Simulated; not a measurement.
# O3BaZr, HSE06: a self-consistent calculation at fixed positions

Program: an electronic-structure code (development build), plane waves with its own PAW datasets. The cell is a known structure type with other elements put in, at an estimated volume, with no exact symmetry. It was generated, and needn't be a real material.

## Input

Lengths are in Å, energies in eV and positions fractional. Keys for the starting density, mixing and convergence are left out.

```yaml
crystal:
  lattice:
    - [4.17769363, 0.00524391, -0.01549164]
    - [0.00524391, 4.26930438, 0.01427811]
    - [-0.01549164, 0.01427811, 4.21179313]
  atoms:
    - { symbol: O, position: [0.024662, 0.522076, 0.481735] }
    - { symbol: O, position: [0.486151, 0.000549, 0.51269] }
    - { symbol: O, position: [0.487582, 0.477441, 0.988143] }
    - { symbol: Ba, position: [0.993078, 0.019706, 0.01314] }
    - { symbol: Zr, position: [0.52711, 0.51248, 0.478143] }
kpoints:
  mp_grid: { grid: [2, 2, 2], shift: [0, 0, 0] }
magnetization:
  spin_polarized: false
scf:
  occupations: { method: fermi_dirac }
hamiltonian:
  pseudopotentials: { kind: paw }
  xc: hse06
basis:
  ecutwfc: 420
```

## Result

The hybrid ran on the mesh above. Its free energy and density were then corrected to a 4×4×4 mesh, by adding the change that a PBE run showed between the two meshes.

- Free energy: -11851.2340 eV per cell, -2370.2468 eV per atom (its zero depends on the PAW datasets)
- Valence electrons: 40
- k-points at the start of the run: 8
- Spin: not polarised

Electrons near each atom are the smooth valence density's integral over a sphere (radii in Å: O 0.95, Ba 1.40, Zr 1.40). The spheres may overlap, only waves up to 11 Å⁻¹ are summed, and the values aren't ionic charges.

| Atom | Electrons |
|---|---|
| O 1 | 5.77 |
| O 2 | 5.73 |
| O 3 | 5.75 |
| Ba 4 | 7.36 |
| Zr 5 | 10.30 |

Long-wave Fourier components of the smooth valence density, as its integral over the cell times exp(-iG·r), in electrons:

| h k l | d, Å | Re | Im |
|---|---|---|---|
| 0 1 0 | 4.269 | -7.63 | -0.10 |
| 0 0 1 | 4.212 | -7.61 | -1.33 |
| 1 0 0 | 4.178 | -7.61 | -0.15 |
| 0 1 1 | 3.008 | 4.70 | -1.08 |
| 1 1 0 | 2.990 | 4.52 | 0.24 |
| 0 1 -1 | 2.988 | 4.35 | -3.21 |
| 1 -1 0 | 2.982 | 4.52 | -0.60 |
| 1 0 -1 | 2.977 | 4.37 | 0.63 |
| 1 0 1 | 2.955 | 4.55 | -0.80 |
| 1 -1 -1 | 2.445 | 9.24 | 1.17 |
| 1 1 -1 | 2.438 | 9.21 | 1.36 |
| 1 1 1 | 2.437 | 9.06 | 0.61 |
| 1 -1 1 | 2.422 | 9.17 | 0.43 |
| 0 2 0 | 2.135 | 14.6 | -0.87 |

This state isn't known to be the ground state.
